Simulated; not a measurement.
# Pt4Zn8, PBE: a self-consistent calculation at fixed positions

Program: an electronic-structure code (development build), plane waves with its own PAW datasets. The cell is a known structure type with other elements put in, at an estimated volume. It was generated, and needn't be a real material.

## Input

Lengths are in Å, energies in eV and positions fractional. Keys for the starting density, mixing and convergence are left out.

```yaml
crystal:
  lattice:
    - [5.516351, 0.0, 0.0]
    - [0.0, 5.516351, 0.0]
    - [0.0, 0.0, 5.516351]
  atoms:
    - { symbol: Pt, position: [0.0, 0.0, 0.0] }
    - { symbol: Pt, position: [0.5, 0.0, 0.5] }
    - { symbol: Pt, position: [0.5, 0.5, 0.0] }
    - { symbol: Pt, position: [0.0, 0.5, 0.5] }
    - { symbol: Zn, position: [0.371, 0.371, 0.371] }
    - { symbol: Zn, position: [0.129, 0.629, 0.871] }
    - { symbol: Zn, position: [0.871, 0.129, 0.629] }
    - { symbol: Zn, position: [0.629, 0.871, 0.129] }
    - { symbol: Zn, position: [0.629, 0.629, 0.629] }
    - { symbol: Zn, position: [0.871, 0.371, 0.129] }
    - { symbol: Zn, position: [0.129, 0.871, 0.371] }
    - { symbol: Zn, position: [0.371, 0.129, 0.871] }
kpoints:
  mp_grid: { grid: [3, 3, 3], shift: [0.0, 0.0, 0.0] }
magnetization:
  spin_polarized: false
scf:
  occupations: { method: fermi_dirac }
  lower_state_search: "off"
hamiltonian:
  pseudopotentials: { kind: paw }
  xc: pbe
basis:
  ecutwfc: 420
```

## Result

- Free energy: -76637.9860 eV per cell, -6386.4988 eV per atom (its zero depends on the PAW datasets)
- Energy extrapolated to zero smearing: -76637.9598 eV per cell
- Valence electrons: 168
- k-points at the start of the run: 4
- Spin: not polarised

Electrons near each atom are the smooth valence density's integral over a sphere (radii in Å: Pt 1.40, Zn 1.40). The spheres may overlap, only waves up to 11 Å⁻¹ are summed, and the values aren't ionic charges.

| Atom | Electrons |
|---|---|
| Pt 1 | 17.66 |
| Pt 2 | 17.66 |
| Pt 3 | 17.66 |
| Pt 4 | 17.66 |
| Zn 5 | 12.01 |
| Zn 6 | 12.01 |
| Zn 7 | 12.01 |
| Zn 8 | 12.01 |
| Zn 9 | 12.01 |
| Zn 10 | 12.01 |
| Zn 11 | 12.01 |
| Zn 12 | 12.01 |

Long-wave Fourier components of the smooth valence density, as its integral over the cell times exp(-iG·r), in electrons:

| h k l | d, Å | Re | Im |
|---|---|---|---|
| 1 1 1 | 3.185 | 23.3 | 0.00 |
| 1 1 -1 | 3.185 | 23.3 | 0.00 |
| 1 -1 1 | 3.185 | 23.3 | 0.00 |
| 1 -1 -1 | 3.185 | 23.3 | 0.00 |
| 0 0 2 | 2.758 | 36.8 | 0.00 |
| 0 2 0 | 2.758 | 36.8 | 0.00 |
| 2 0 0 | 2.758 | 36.8 | 0.00 |
| 0 2 1 | 2.467 | 43.1 | 0.00 |
| 0 2 -1 | 2.467 | -43.1 | 0.00 |
| 1 0 2 | 2.467 | 43.1 | 0.00 |
| 1 0 -2 | 2.467 | -43.1 | 0.00 |
| 2 1 0 | 2.467 | 43.1 | 0.00 |
| 2 -1 0 | 2.467 | -43.1 | 0.00 |
| 1 1 2 | 2.252 | -27.9 | 0.00 |

This state isn't known to be the ground state.
